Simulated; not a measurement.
# Br4Cu8Se4, PBE: a self-consistent calculation at fixed positions

Program: an electronic-structure code (development build), plane waves with its own PAW datasets. The cell is a known structure type with other elements put in, then strained and with its atoms displaced. It was generated, and needn't be a real material.

## Input

Lengths are in Å, energies in eV and positions fractional. Keys for the starting density, mixing and convergence are left out.

```yaml
crystal:
  lattice:
    - [9.339468, 0.019757, -0.024651]
    - [0.008351, 3.952527, -0.007394]
    - [-0.022367, -0.015873, 8.471747]
  atoms:
    - { symbol: Br, position: [0.251378, 0.004787, 0.461871] }
    - { symbol: Br, position: [0.758601, 0.994481, 0.537763] }
    - { symbol: Cu, position: [0.09123, 0.012378, 0.211021] }
    - { symbol: Cu, position: [0.407379, 0.008821, 0.213421] }
    - { symbol: Cu, position: [0.597308, 0.003508, 0.780498] }
    - { symbol: Cu, position: [0.911308, 0.010013, 0.782625] }
    - { symbol: Br, position: [0.256854, 0.017812, 0.01835] }
    - { symbol: Br, position: [0.743935, 0.002941, 0.970165] }
    - { symbol: Se, position: [0.009459, 0.51595, 0.770972] }
    - { symbol: Se, position: [0.495323, 0.490451, 0.767811] }
    - { symbol: Se, position: [0.505799, 0.482451, 0.224333] }
    - { symbol: Se, position: [0.992227, 0.480096, 0.232107] }
    - { symbol: Cu, position: [0.257436, 0.480802, 0.778262] }
    - { symbol: Cu, position: [0.756431, 0.510327, 0.20463] }
    - { symbol: Cu, position: [0.999285, 0.493226, 0.488681] }
    - { symbol: Cu, position: [0.500454, 0.51262, 0.502512] }
kpoints:
  mp_grid: { grid: [2, 5, 2], shift: [0.5, 0.5, 0.5] }
magnetization:
  spin_polarized: false
scf:
  occupations: { method: fermi_dirac }
  lower_state_search: "off"
hamiltonian:
  pseudopotentials: { kind: paw }
  xc: pbe
basis:
  ecutwfc: 420
```

## Result

- Free energy: -86008.9448 eV per cell, -5375.5591 eV per atom (its zero depends on the PAW datasets)
- Energy extrapolated to zero smearing: -86008.7350 eV per cell
- Valence electrons: 244
- k-points at the start of the run: 10
- Spin: not polarised

Electrons near each atom are the smooth valence density's integral over a sphere (radii in Å: Br 1.40, Cu 1.40, Se 1.40). The spheres may overlap, only waves up to 11 Å⁻¹ are summed, and the values aren't ionic charges.

| Atom | Electrons |
|---|---|
| Br 1 | 6.09 |
| Br 2 | 6.11 |
| Cu 3 | 19.12 |
| Cu 4 | 19.22 |
| Cu 5 | 19.27 |
| Cu 6 | 19.14 |
| Br 7 | 6.34 |
| Br 8 | 6.43 |
| Se 9 | 15.47 |
| Se 10 | 15.55 |
| Se 11 | 15.48 |
| Se 12 | 15.66 |
| Cu 13 | 18.54 |
| Cu 14 | 18.54 |
| Cu 15 | 18.51 |
| Cu 16 | 18.45 |

Long-wave Fourier components of the smooth valence density, as its integral over the cell times exp(-iG·r), in electrons:

| h k l | d, Å | Re | Im |
|---|---|---|---|
| 1 0 0 | 9.339 | 0.27 | 0.27 |
| 0 0 1 | 8.472 | -4.38 | 0.24 |
| 1 0 -1 | 6.291 | 4.94 | 3.60 |
| 1 0 1 | 6.258 | -5.91 | -1.69 |
| 2 0 0 | 4.670 | 61.0 | 2.57 |
| 0 0 2 | 4.236 | -89.5 | -3.76 |
| 2 0 -1 | 4.099 | -29.4 | 1.68 |
| 2 0 1 | 4.080 | -25.9 | -1.99 |
| 0 1 0 | 3.953 | -33.6 | -6.80 |
| 1 0 -2 | 3.865 | -1.79 | -3.05 |
| 1 0 2 | 3.850 | 0.72 | 4.57 |
| 1 1 0 | 3.645 | -3.22 | -0.77 |
| 1 -1 0 | 3.634 | 4.24 | 0.89 |
| 0 1 -1 | 3.587 | 32.7 | -3.15 |

This state isn't known to be the ground state.
